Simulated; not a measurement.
# LaO5GeBa2Ru, B3LYP5: a self-consistent calculation at fixed positions

Program: an electronic-structure code (development build), plane waves with its own PAW datasets. The cell is a crystal's, with a point defect. It was generated, and needn't be a real material.

## Input

Lengths are in Å, energies in eV and positions fractional. Keys for the starting density, mixing and convergence are left out.

```yaml
crystal:
  lattice:
    - [3.06432, 3.170947, 4.426979]
    - [3.114249, -3.214769, 4.440984]
    - [6.305092, -0.046393, -0.052939]
  atoms:
    - { symbol: La, position: [0.499682, 0.497012, 0.008878] }
    - { symbol: O, position: [0.196482, 0.744468, 0.300113] }
    - { symbol: Ge, position: [0.783999, 0.256966, 0.690944] }
    - { symbol: O, position: [0.805554, 0.237742, 0.233471] }
    - { symbol: O, position: [0.177627, 0.759032, 0.766198] }
    - { symbol: Ba, position: [0.749893, 0.750211, 0.22535] }
    - { symbol: Ba, position: [0.265265, 0.24303, 0.73508] }
    - { symbol: Ru, position: [0.024346, 0.974413, 0.494488] }
    - { symbol: O, position: [0.264864, 0.179776, 0.280413] }
    - { symbol: O, position: [0.751605, 0.783979, 0.733936] }
kpoints:
  mp_grid: { grid: [2, 2, 2], shift: [0, 0, 0] }
magnetization:
  spin_polarized: false
scf:
  occupations: { method: gaussian, width: 0.0789 }
hamiltonian:
  pseudopotentials: { kind: paw }
  xc: b3lyp5
basis:
  ecutwfc: 420
```

## Result

The hybrid ran on the mesh above. Its free energy and density were then corrected to a 4×4×4 mesh, by adding the change that a BLYP run showed between the two meshes.

- Free energy: -31209.6367 eV per cell, -3120.9637 eV per atom (its zero depends on the PAW datasets)
- Valence electrons: 91
- k-points at the start of the run: 8
- Spin: not polarised

Electrons near each atom are the smooth valence density's integral over a sphere (radii in Å: La 1.40, O 0.95, Ge 1.40, Ba 1.40, Ru 1.40). The spheres may overlap, only waves up to 11 Å⁻¹ are summed, and the values aren't ionic charges.

| Atom | Electrons |
|---|---|
| La 1 | 8.36 |
| O 2 | 5.67 |
| Ge 3 | 13.42 |
| O 4 | 5.61 |
| O 5 | 5.66 |
| Ba 6 | 7.34 |
| Ba 7 | 7.34 |
| Ru 8 | 15.70 |
| O 9 | 5.64 |
| O 10 | 5.62 |

Long-wave Fourier components of the smooth valence density, as its integral over the cell times exp(-iG·r), in electrons:

| h k l | d, Å | Re | Im |
|---|---|---|---|
| 0 0 1 | 5.203 | -11.8 | 5.27 |
| 0 1 0 | 5.197 | 9.33 | -4.19 |
| 1 0 0 | 5.187 | 13.2 | 4.94 |
| 1 1 1 | 5.094 | -11.5 | 5.37 |
| 0 1 1 | 4.520 | -12.5 | 0.92 |
| 1 1 0 | 4.460 | 23.5 | -0.47 |
| 1 0 1 | 4.452 | -24.4 | 2.30 |
| 1 0 -1 | 3.198 | -8.37 | -0.32 |
| 1 -1 0 | 3.193 | 7.42 | -5.13 |
| 0 1 -1 | 3.179 | -17.7 | 3.12 |
| 1 2 1 | 3.152 | -7.63 | -1.17 |
| 1 1 2 | 3.152 | 8.08 | -2.45 |
| 2 1 1 | 3.124 | -18.8 | 0.56 |
| 1 -1 -1 | 2.735 | -0.51 | 6.79 |

This state isn't known to be the ground state.
